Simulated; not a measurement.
# PtCoF6, PBE: a self-consistent calculation at fixed positions

Program: an electronic-structure code (development build), plane waves with its own PAW datasets. The cell is disordered. It was generated, and needn't be a real material.

## Input

Lengths are in Å, energies in eV and positions fractional. Keys for the starting density, mixing and convergence are left out.

```yaml
crystal:
  lattice:
    - [4.486619, -0.077703, -0.782767]
    - [-0.785808, 4.764063, -0.169504]
    - [0.163099, 0.328791, 4.878233]
  atoms:
    - { symbol: Pt, position: [0.216698, 0.372899, 0.063215] }
    - { symbol: Co, position: [0.631474, 0.590285, 0.6126] }
    - { symbol: F, position: [0.770015, 0.60831, 0.130674] }
    - { symbol: F, position: [0.710764, 0.206884, 0.287481] }
    - { symbol: F, position: [0.563363, 0.92131, 0.994606] }
    - { symbol: F, position: [0.026074, 0.925091, 0.330768] }
    - { symbol: F, position: [0.258304, 0.010597, 0.695008] }
    - { symbol: F, position: [0.823085, 0.110011, 0.679751] }
kpoints:
  mp_grid: { grid: [4, 4, 4], shift: [0.5, 0.5, 0.0] }
magnetization:
  spin_polarized: false
scf:
  occupations: { method: fermi_dirac, width: 0.0658 }
hamiltonian:
  pseudopotentials: { kind: paw }
  xc: pbe
basis:
  ecutwfc: 420
```

## Result

- Free energy: -22477.5663 eV per cell, -2809.6958 eV per atom (its zero depends on the PAW datasets)
- Energy extrapolated to zero smearing: -22477.4003 eV per cell
- Valence electrons: 77
- k-points at the start of the run: 32
- Spin: not polarised

Electrons near each atom are the smooth valence density's integral over a sphere (radii in Å: Pt 1.40, Co 1.39, F 0.96). The spheres may overlap, only waves up to 11 Å⁻¹ are summed, and the values aren't ionic charges.

| Atom | Electrons |
|---|---|
| Pt 1 | 16.24 |
| Co 2 | 15.51 |
| F 3 | 6.52 |
| F 4 | 6.49 |
| F 5 | 6.46 |
| F 6 | 6.48 |
| F 7 | 6.45 |
| F 8 | 6.50 |

Long-wave Fourier components of the smooth valence density, as the integral over the cell of the density times exp(-iG·r), in electrons:

| h k l | d, Å | Re | Im |
|---|---|---|---|
| 0 0 1 | 4.844 | 3.38 | -0.46 |
| 0 1 0 | 4.760 | -3.10 | -3.15 |
| 1 0 0 | 4.446 | -4.75 | 9.83 |
| 1 -1 0 | 3.563 | 16.7 | 2.93 |
| 1 0 -1 | 3.525 | 2.47 | -4.29 |
| 0 1 1 | 3.399 | -8.64 | -3.46 |
| 0 1 -1 | 3.392 | 0.84 | -9.10 |
| 1 0 1 | 3.072 | -0.48 | -20.7 |
| 1 -1 -1 | 3.037 | -5.03 | 9.21 |
| 1 1 0 | 3.005 | -1.96 | -9.52 |
| 1 -1 1 | 2.729 | -5.79 | 15.6 |
| 1 1 -1 | 2.665 | -35.0 | 7.95 |
| 1 1 1 | 2.455 | -7.36 | 11.4 |
| 0 0 2 | 2.422 | -1.27 | -21.8 |

This state isn't known to be the ground state. Spin polarisation was switched off, and a magnetic state may lie much lower.
